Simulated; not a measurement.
# I2Zn2Pb8H2, PBE: a self-consistent calculation at fixed positions

Program: an electronic-structure code (development build), plane waves with its own PAW datasets. The cell is a known structure type with other elements put in, then strained and with its atoms displaced. It was generated, and needn't be a real material.

## Input

Lengths are in Å, energies in eV and positions fractional. Keys for the starting density, mixing and convergence are left out.

```yaml
crystal:
  lattice:
    - [5.958361, -0.106829, 0.089059]
    - [3.107549, -7.190217, -0.027775]
    - [-0.117883, -0.081504, -8.393822]
  atoms:
    - { symbol: I, position: [0.764906, 0.394725, 0.640736] }
    - { symbol: I, position: [0.157207, 0.609958, 0.149982] }
    - { symbol: Zn, position: [0.466302, 0.010136, 0.889911] }
    - { symbol: Zn, position: [0.468678, 0.997434, 0.396485] }
    - { symbol: Pb, position: [0.694632, 0.113138, 0.638802] }
    - { symbol: Pb, position: [0.816195, 0.888204, 0.153603] }
    - { symbol: Pb, position: [0.042057, 0.311633, 0.430089] }
    - { symbol: Pb, position: [0.343197, 0.692609, 0.927902] }
    - { symbol: Pb, position: [0.58203, 0.311981, 0.432383] }
    - { symbol: Pb, position: [0.892533, 0.680979, 0.927814] }
    - { symbol: Pb, position: [0.205773, 0.177226, 0.145765] }
    - { symbol: Pb, position: [0.387585, 0.825403, 0.644377] }
    - { symbol: H, position: [0.040558, 0.33371, 0.144686] }
    - { symbol: H, position: [0.372417, 0.669008, 0.645102] }
kpoints:
  mp_grid: { grid: [4, 3, 2], shift: [0.5, 0.0, 0.5] }
magnetization:
  spin_polarized: false
scf:
  occupations: { method: fermi_dirac }
  lower_state_search: "off"
hamiltonian:
  pseudopotentials: { kind: paw }
  xc: pbe
basis:
  ecutwfc: 420
```

## Result

- Free energy: -116905.7092 eV per cell, -8350.4078 eV per atom (its zero depends on the PAW datasets)
- Energy extrapolated to zero smearing: -116905.6501 eV per cell
- Valence electrons: 172
- k-points at the start of the run: 12
- Spin: not polarised

Electrons near each atom are the smooth valence density's integral over a sphere (radii in Å: I 1.40, Zn 1.40, Pb 1.40, H 0.66). The spheres may overlap, only waves up to 11 Å⁻¹ are summed, and the values aren't ionic charges.

| Atom | Electrons |
|---|---|
| I 1 | 15.89 |
| I 2 | 15.92 |
| Zn 3 | 11.32 |
| Zn 4 | 11.43 |
| Pb 5 | 12.71 |
| Pb 6 | 12.61 |
| Pb 7 | 12.52 |
| Pb 8 | 12.45 |
| Pb 9 | 12.98 |
| Pb 10 | 12.72 |
| Pb 11 | 12.75 |
| Pb 12 | 12.73 |
| H 13 | 1.18 |
| H 14 | 1.09 |

Long-wave Fourier components of the smooth valence density, as its integral over the cell times exp(-iG·r), in electrons:

| h k l | d, Å | Re | Im |
|---|---|---|---|
| 0 0 1 | 8.390 | -2.24 | -0.48 |
| 0 1 0 | 7.132 | 8.60 | -0.44 |
| 1 1 0 | 5.567 | -13.5 | 0.84 |
| 0 1 1 | 5.490 | -9.31 | 43.3 |
| 1 0 0 | 5.425 | -12.5 | 0.14 |
| 0 1 -1 | 5.380 | 8.33 | 43.2 |
| 1 1 -1 | 4.681 | -35.8 | 2.30 |
| 1 0 -1 | 4.629 | 36.3 | -1.17 |
| 1 1 1 | 4.597 | 4.28 | 38.1 |
| 1 0 1 | 4.485 | -1.76 | -41.4 |
| 0 0 2 | 4.195 | 12.5 | -14.2 |
| 1 2 0 | 3.783 | -41.6 | 3.72 |
| 1 -1 0 | 3.651 | -42.1 | 0.75 |
| 0 1 2 | 3.649 | -5.50 | 2.40 |

This state isn't known to be the ground state.
